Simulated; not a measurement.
# Ni2S2Tl, r2SCAN: a self-consistent calculation at fixed positions

Program: an electronic-structure code (development build), plane waves with its own PAW datasets. The cell is strained, with displaced atoms. It was generated, and needn't be a real material.

## Input

Lengths are in Å, energies in eV and positions fractional. Keys for the starting density, mixing and convergence are left out.

```yaml
crystal:
  lattice:
    - [0.009002, 3.758573, -0.000455]
    - [3.76961, 0.009002, 0.025578]
    - [1.846237, 1.884553, -6.263268]
  atoms:
    - { symbol: Ni, position: [0.736305, 0.247662, 0.507952] }
    - { symbol: Ni, position: [0.262734, 0.739232, 0.495328] }
    - { symbol: S, position: [0.36741, 0.355015, 0.282616] }
    - { symbol: S, position: [0.627968, 0.612189, 0.73842] }
    - { symbol: Tl, position: [0.999552, 0.00389, 0.013134] }
kpoints:
  mp_grid: { grid: [5, 5, 3], shift: [0.5, 0.5, 0.5] }
magnetization:
  spin_polarized: false
scf:
  occupations: { method: fermi_dirac }
  lower_state_search: "off"
hamiltonian:
  pseudopotentials: { kind: paw }
  xc: r2scan
basis:
  ecutwfc: 500
```

## Result

- Free energy: -24962.1687 eV per cell, -4992.4337 eV per atom (its zero depends on the PAW datasets)
- Energy extrapolated to zero smearing: -24962.0600 eV per cell
- Valence electrons: 61
- k-points at the start of the run: 38
- Spin: not polarised

Electrons near each atom are the smooth valence density's integral over a sphere (radii in Å: Ni 1.38, S 1.32, Tl 1.40). The spheres may overlap, only waves up to 11 Å⁻¹ are summed, and the values aren't ionic charges.

| Atom | Electrons |
|---|---|
| Ni 1 | 17.73 |
| Ni 2 | 17.73 |
| S 3 | 5.42 |
| S 4 | 5.35 |
| Tl 5 | 11.21 |

Long-wave Fourier components of the smooth valence density, as its integral over the cell times exp(-iG·r), in electrons:

| h k l | d, Å | Re | Im |
|---|---|---|---|
| 0 0 1 | 6.275 | -23.9 | -0.46 |
| 0 1 0 | 3.624 | 2.75 | -0.70 |
| 1 0 1 | 3.601 | 5.21 | -0.45 |
| 1 0 0 | 3.600 | 1.12 | -0.04 |
| 0 1 1 | 3.596 | 5.90 | -0.97 |
| 0 0 2 | 3.138 | 29.5 | -1.03 |
| 0 1 -1 | 2.820 | 9.80 | 0.99 |
| 1 0 2 | 2.796 | 10.1 | -1.49 |
| 1 0 -1 | 2.796 | 13.3 | 0.88 |
| 0 1 2 | 2.781 | 7.32 | -1.36 |
| 1 1 1 | 2.668 | -15.4 | -1.28 |
| 1 -1 0 | 2.655 | -15.3 | 0.76 |
| 1 1 0 | 2.464 | 29.6 | 0.95 |
| 1 -1 1 | 2.454 | 29.3 | -1.41 |

This state isn't known to be the ground state.
